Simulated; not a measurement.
# MnCl2, PBEsol with spin-orbit coupling: a self-consistent calculation at fixed positions

Program: an electronic-structure code (development build), plane waves with its own PAW datasets. The cell is strained, with displaced atoms. It was generated, and needn't be a real material.

## Input

Lengths are in Å, energies in eV and positions fractional. Keys for the starting density, mixing and convergence are left out.

```yaml
crystal:
  lattice:
    - [3.671565, 0.048933, -0.007785]
    - [-1.793405, 3.269215, 0.007663]
    - [-0.040551, -2.188906, 6.123469]
  atoms:
    - { symbol: Mn, position: [0.007277, 0.02112, 0.003327], spin: 4.5, spin_axis: [-0.00624, -0.3366, 0.94163] }
    - { symbol: Cl, position: [0.317218, 0.554692, 0.770063] }
    - { symbol: Cl, position: [0.7654, 0.492905, 0.257375] }
kpoints:
  mp_grid: { grid: [6, 6, 3], shift: [0.5, 0.0, 0.0] }
magnetization:
  noncollinear: true
  spin_orbit: true
scf:
  occupations: { method: methfessel_paxton, width: 0.04 }
hamiltonian:
  pseudopotentials: { kind: paw_fr }
  xc: pbesol
basis:
  ecutwfc: 420
```

## Result

- Free energy: -5993.2882 eV per cell, -1997.7627 eV per atom (its zero depends on the PAW datasets)
- Energy extrapolated to zero smearing: -5993.2882 eV per cell
- Valence electrons: 29
- k-points at the start of the run: 108
- Spin: spinor wavefunctions
- Total spin moment of the cell: about (0.0, -1.7, 4.7) μB

Electrons near each atom are the smooth valence density's integral over a sphere (radii in Å: Mn 1.40, Cl 1.28). The spheres may overlap, only waves up to 11 Å⁻¹ are summed, and the values aren't ionic charges. The spin moments are the program's own, under a smooth weight round each atom that overlaps its neighbours', so an atom can show some of a neighbour's spin and they needn't add up to the total.

| Atom | Electrons | Spin moment (x, y, z), μB |
|---|---|---|
| Mn 1 | 13.78 | -0.03, -1.41, 3.95 |
| Cl 2 | 6.20 | 0.00, -0.05, 0.14 |
| Cl 3 | 6.17 | 0.00, -0.04, 0.12 |

Long-wave Fourier components of the smooth valence density, as the integral over the cell of the density times exp(-iG·r), in electrons:

| h k l | d, Å | Re | Im |
|---|---|---|---|
| 0 0 1 | 6.126 | 13.8 | -0.35 |
| 0 1 -1 | 3.240 | 11.8 | -1.27 |
| 1 0 0 | 3.192 | 9.39 | -0.15 |
| 1 -1 0 | 3.127 | 10.2 | 0.95 |
| 0 1 0 | 3.102 | 3.30 | -0.32 |
| 0 0 2 | 3.063 | 3.39 | 0.80 |
| 1 0 -1 | 3.060 | 3.36 | 0.99 |
| 1 -1 1 | 2.993 | 3.43 | 2.06 |
| 0 1 -2 | 2.673 | 15.3 | -0.75 |
| 1 0 1 | 2.646 | 14.7 | -2.51 |
| 1 -1 -1 | 2.616 | 14.9 | 0.88 |
| 0 1 1 | 2.455 | 7.71 | -1.09 |
| 1 0 -2 | 2.435 | 9.28 | -0.05 |
| 1 -1 2 | 2.395 | 8.56 | 0.51 |

This state isn't known to be the ground state.
